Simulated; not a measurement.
# TbN, r2SCAN with spin-orbit coupling: a self-consistent calculation at fixed positions

Program: an electronic-structure code (development build), plane waves with its own PAW datasets. The cell matches entry 9008735 of the Crystallography Open Database, at 1.026 times its volume per atom.

## Input

Lengths are in Å, energies in eV and positions fractional. Keys for the starting density, mixing and convergence are left out.

```yaml
crystal:
  lattice:
    - [0.0, 2.487606, 2.487606]
    - [2.487606, 0.0, 2.487606]
    - [2.487606, 2.487606, 0.0]
  atoms:
    - { symbol: Tb, position: [0.0, 0.0, 0.0], spin: 6, spin_axis: [0.70711, 0.70711, 0.0] }
    - { symbol: "N", position: [0.5, 0.5, 0.5] }
kpoints:
  mp_grid: { grid: [6, 6, 6], shift: [0.0, 0.0, 0.0] }
magnetization:
  noncollinear: true
  spin_orbit: true
scf:
  occupations: { method: cold, width: 0.2042 }
hamiltonian:
  pseudopotentials: { kind: paw_fr }
  xc: r2scan
basis:
  ecutwfc: 500
```

## Result

- Free energy: -10325.9515 eV per cell, -5162.9758 eV per atom (its zero depends on the PAW datasets)
- Energy extrapolated to zero smearing: -10325.9550 eV per cell
- Valence electrons: 24
- k-points at the start of the run: 46
- Spin: spinor wavefunctions
- Total spin moment of the cell: about (4.3, 4.3, 0.0) μB

Electrons near each atom are the smooth valence density's integral over a sphere (radii in Å: Tb 1.40, N 1.02). The spheres may overlap, only waves up to 11 Å⁻¹ are summed, and the values aren't ionic charges. The spin moments are the program's own, under a smooth weight round each atom that overlaps its neighbours', so an atom can show some of a neighbour's spin and they needn't add up to the total.

| Atom | Electrons | Spin moment (x, y, z), μB |
|---|---|---|
| Tb 1 | 16.78 | 4.11, 4.11, 0.00 |
| N 2 | 4.84 | 0.04, 0.04, 0.00 |

Long-wave Fourier components of the smooth valence density, as its integral over the cell times exp(-iG·r), in electrons:

| h k l | d, Å | Re | Im |
|---|---|---|---|
| 0 0 1 | 2.872 | 7.72 | 0.00 |
| 0 1 0 | 2.872 | 7.71 | 0.00 |
| 1 0 0 | 2.872 | 7.71 | 0.00 |
| 1 1 1 | 2.872 | 7.72 | 0.00 |
| 0 1 1 | 2.488 | 12.7 | 0.00 |
| 1 0 1 | 2.488 | 12.7 | 0.00 |
| 1 1 0 | 2.488 | 12.7 | 0.00 |
| 0 1 -1 | 1.759 | 7.75 | 0.00 |
| 1 0 -1 | 1.759 | 7.75 | 0.00 |
| 1 1 2 | 1.759 | 7.75 | 0.00 |
| 1 2 1 | 1.759 | 7.75 | 0.00 |
| 1 -1 0 | 1.759 | 7.74 | 0.00 |
| 2 1 1 | 1.759 | 7.75 | 0.00 |
| 0 1 2 | 1.500 | 3.65 | 0.00 |

This state isn't known to be the ground state. An open f shell has many self-consistent states, and a run often ends in a higher one.
